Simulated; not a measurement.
# Al3P3Na2Sc2O4, PBEsol: a self-consistent calculation at fixed positions

Program: an electronic-structure code (development build), plane waves with its own PAW datasets. The cell is a stack of two films. It was generated, and needn't be a real material.

## Input

Lengths are in Å, energies in eV and positions fractional. Keys for the starting density, mixing and convergence are left out.

```yaml
crystal:
  lattice:
    - [5.592601, 0.044527, -0.010284]
    - [0.027966, 3.489991, 0.019794]
    - [-0.021335, 0.06538, 11.512086]
  atoms:
    - { symbol: Al, position: [0.63852, 0.461291, 0.097454] }
    - { symbol: Al, position: [0.133576, 0.944617, 0.260724] }
    - { symbol: Al, position: [0.634575, 0.476847, 0.434802] }
    - { symbol: P, position: [0.882472, 0.932602, 0.087877] }
    - { symbol: P, position: [0.40421, 0.499292, 0.260892] }
    - { symbol: P, position: [0.873103, 0.973773, 0.435568] }
    - { symbol: Na, position: [0.654252, 0.527011, 0.713768] }
    - { symbol: Na, position: [0.525492, 0.009874, 0.928799] }
    - { symbol: Sc, position: [0.159783, 0.03053, 0.731453] }
    - { symbol: Sc, position: [0.029498, 0.562965, 0.923053] }
    - { symbol: O, position: [0.06021, 0.53442, 0.615156] }
    - { symbol: O, position: [0.864995, 0.035381, 0.824418] }
    - { symbol: O, position: [0.454907, 0.04223, 0.603446] }
    - { symbol: O, position: [0.319353, 0.534172, 0.804742] }
kpoints:
  mp_grid: { grid: [3, 5, 2], shift: [0.0, 0.0, 0.0] }
magnetization:
  spin_polarized: false
scf:
  occupations: { method: gaussian, width: 0.0321 }
  lower_state_search: "off"
hamiltonian:
  pseudopotentials: { kind: paw }
  xc: pbesol
basis:
  ecutwfc: 420
```

## Result

- Free energy: -13215.1829 eV per cell, -943.9416 eV per atom (its zero depends on the PAW datasets)
- Energy extrapolated to zero smearing: -13215.1791 eV per cell
- Valence electrons: 88
- k-points at the start of the run: 16
- Spin: not polarised

Electrons near each atom are the smooth valence density's integral over a sphere (radii in Å: Al 1.40, P 1.39, Na 1.40, Sc 1.40, O 0.95). The spheres may overlap, only waves up to 11 Å⁻¹ are summed, and the values aren't ionic charges.

| Atom | Electrons |
|---|---|
| Al 1 | 2.61 |
| Al 2 | 2.34 |
| Al 3 | 2.32 |
| P 4 | 4.94 |
| P 5 | 4.82 |
| P 6 | 4.54 |
| Na 7 | 8.52 |
| Na 8 | 8.59 |
| Sc 9 | 10.04 |
| Sc 10 | 9.78 |
| O 11 | 5.42 |
| O 12 | 5.67 |
| O 13 | 5.42 |
| O 14 | 5.67 |

Long-wave Fourier components of the smooth valence density, as its integral over the cell times exp(-iG·r), in electrons:

| h k l | d, Å | Re | Im |
|---|---|---|---|
| 0 0 1 | 11.511 | 8.25 | 31.6 |
| 0 0 2 | 5.756 | -10.7 | 4.66 |
| 1 0 0 | 5.592 | 3.44 | -1.35 |
| 1 0 -1 | 5.037 | -2.25 | -0.62 |
| 1 0 1 | 5.022 | 7.08 | 4.63 |
| 1 0 -2 | 4.019 | 2.93 | 4.80 |
| 1 0 2 | 4.003 | 0.31 | 9.50 |
| 0 0 3 | 3.837 | 4.31 | 3.74 |
| 0 1 0 | 3.490 | 1.65 | 3.27 |
| 0 1 1 | 3.350 | 1.52 | 2.21 |
| 0 1 -1 | 3.329 | 1.68 | 2.59 |
| 1 0 -3 | 3.170 | -8.96 | 3.56 |
| 1 0 3 | 3.158 | 2.36 | -4.47 |
| 0 1 2 | 2.999 | 3.91 | 3.69 |

This state isn't known to be the ground state.
